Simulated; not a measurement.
# Os2As4, PBEsol: a self-consistent calculation at fixed positions

Program: an electronic-structure code (development build), plane waves with its own PAW datasets. The cell matches entry 4340966 of the Crystallography Open Database, at 0.963 times its volume per atom.

## Input

Lengths are in Å, energies in eV and positions fractional. Keys for the starting density, mixing and convergence are left out.

```yaml
crystal:
  lattice:
    - [5.33810266, 0.0, 0.0]
    - [0.0, 6.09716212, 0.0]
    - [0.0, 0.0, 2.95654991]
  atoms:
    - { symbol: Os, position: [0.0, 0.0, 0.0] }
    - { symbol: Os, position: [0.5, 0.5, 0.5] }
    - { symbol: As, position: [0.17067, 0.36607, 0.0] }
    - { symbol: As, position: [0.82933, 0.63393, 0.0] }
    - { symbol: As, position: [0.67067, 0.13393, 0.5] }
    - { symbol: As, position: [0.32933, 0.86607, 0.5] }
kpoints:
  mp_grid: { grid: [4, 3, 6], shift: [0.5, 0.5, 0.0] }
magnetization:
  spin_polarized: false
scf:
  occupations: { method: fermi_dirac }
hamiltonian:
  pseudopotentials: { kind: paw }
  xc: pbesol
basis:
  ecutwfc: 420
```

## Result

- Free energy: -41755.4991 eV per cell, -6959.2498 eV per atom (its zero depends on the PAW datasets)
- Energy extrapolated to zero smearing: -41755.4977 eV per cell
- Valence electrons: 92
- k-points at the start of the run: 16
- Spin: not polarised

Electrons near each atom are the smooth valence density's integral over a sphere (radii in Å: Os 1.40, As 1.40). The spheres may overlap, only waves up to 11 Å⁻¹ are summed, and the values aren't ionic charges.

| Atom | Electrons |
|---|---|
| Os 1 | 15.32 |
| Os 2 | 15.32 |
| As 3 | 14.51 |
| As 4 | 14.51 |
| As 5 | 14.51 |
| As 6 | 14.51 |

Long-wave Fourier components of the smooth valence density, as its integral over the cell times exp(-iG·r), in electrons:

| h k l | d, Å | Re | Im |
|---|---|---|---|
| 1 1 0 | 4.016 | 8.13 | 0.00 |
| 1 -1 0 | 4.016 | 8.13 | 0.00 |
| 0 2 0 | 3.049 | 13.9 | 0.00 |
| 2 0 0 | 2.669 | -4.19 | 0.00 |
| 0 1 1 | 2.660 | -8.63 | 0.00 |
| 0 1 -1 | 2.660 | -8.63 | 0.00 |
| 1 2 0 | 2.647 | 31.9 | 0.00 |
| 1 -2 0 | 2.647 | -31.9 | 0.00 |
| 1 0 1 | 2.586 | 32.8 | 0.00 |
| 1 0 -1 | 2.586 | 32.8 | 0.00 |
| 2 1 0 | 2.445 | -21.6 | 0.00 |
| 2 -1 0 | 2.445 | 21.6 | 0.00 |
| 1 1 1 | 2.381 | -22.1 | 0.00 |
| 1 1 -1 | 2.381 | -22.1 | 0.00 |

This state isn't known to be the ground state.
